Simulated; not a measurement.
# Nb2S4, a composed functional: a self-consistent calculation at fixed positions

Program: an electronic-structure code (development build), plane waves with its own PAW datasets. The cell is a known structure type with other elements put in, at an estimated volume. It was generated, and needn't be a real material.

## Input

Lengths are in Å, energies in eV and positions fractional. Keys for the starting density, mixing and convergence are left out.

```yaml
crystal:
  lattice:
    - [3.788927, 0.0, 0.0]
    - [0.0, 3.788927, 0.0]
    - [0.0, 0.0, 7.650885]
  atoms:
    - { symbol: Nb, position: [0.0, 0.0, 0.018] }
    - { symbol: Nb, position: [0.5, 0.5, 0.482] }
    - { symbol: S, position: [0.0, 0.0, 0.385] }
    - { symbol: S, position: [0.5, 0.5, 0.115] }
    - { symbol: S, position: [0.5, 0.0, 0.75] }
    - { symbol: S, position: [0.0, 0.5, 0.75] }
kpoints:
  mp_grid: { grid: [5, 5, 3], shift: [0.0, 0.0, 0.0] }
magnetization:
  spin_polarized: false
scf:
  occupations: { method: gaussian, width: 0.0328 }
  lower_state_search: "off"
hamiltonian:
  pseudopotentials: { kind: paw }
  xc: { exchange: { b88: 0.66, pbe: 0.34 }, correlation: lda }
basis:
  ecutwfc: 420
```

## Result

- Free energy: -12900.7024 eV per cell, -2150.1171 eV per atom (its zero depends on the PAW datasets)
- Energy extrapolated to zero smearing: -12900.6996 eV per cell
- Valence electrons: 50
- k-points at the start of the run: 12
- Spin: not polarised

Electrons near each atom are the smooth valence density's integral over a sphere (radii in Å: Nb 1.40, S 1.32). The spheres may overlap, only waves up to 11 Å⁻¹ are summed, and the values aren't ionic charges.

| Atom | Electrons |
|---|---|
| Nb 1 | 11.02 |
| Nb 2 | 11.02 |
| S 3 | 5.38 |
| S 4 | 5.38 |
| S 5 | 5.33 |
| S 6 | 5.33 |

Long-wave Fourier components of the smooth valence density, as the integral over the cell of the density times exp(-iG·r), in electrons:

| h k l | d, Å | Re | Im |
|---|---|---|---|
| 0 0 1 | 7.651 | 0.00 | 0.95 |
| 0 0 2 | 3.825 | 10.0 | 0.00 |
| 0 1 1 | 3.395 | 10.3 | 0.00 |
| 0 1 -1 | 3.395 | 10.3 | 0.00 |
| 1 0 1 | 3.395 | 10.3 | 0.00 |
| 1 0 -1 | 3.395 | 10.3 | 0.00 |
| 0 1 2 | 2.692 | 0.00 | 1.74 |
| 0 1 -2 | 2.692 | 0.00 | -1.74 |
| 1 0 2 | 2.692 | 0.00 | 1.74 |
| 1 0 -2 | 2.692 | 0.00 | -1.74 |
| 1 1 0 | 2.679 | 11.8 | 0.00 |
| 1 -1 0 | 2.679 | 11.8 | 0.00 |
| 0 0 3 | 2.550 | 0.00 | -10.5 |
| 1 1 1 | 2.529 | 0.00 | -7.47 |

This state isn't known to be the ground state.
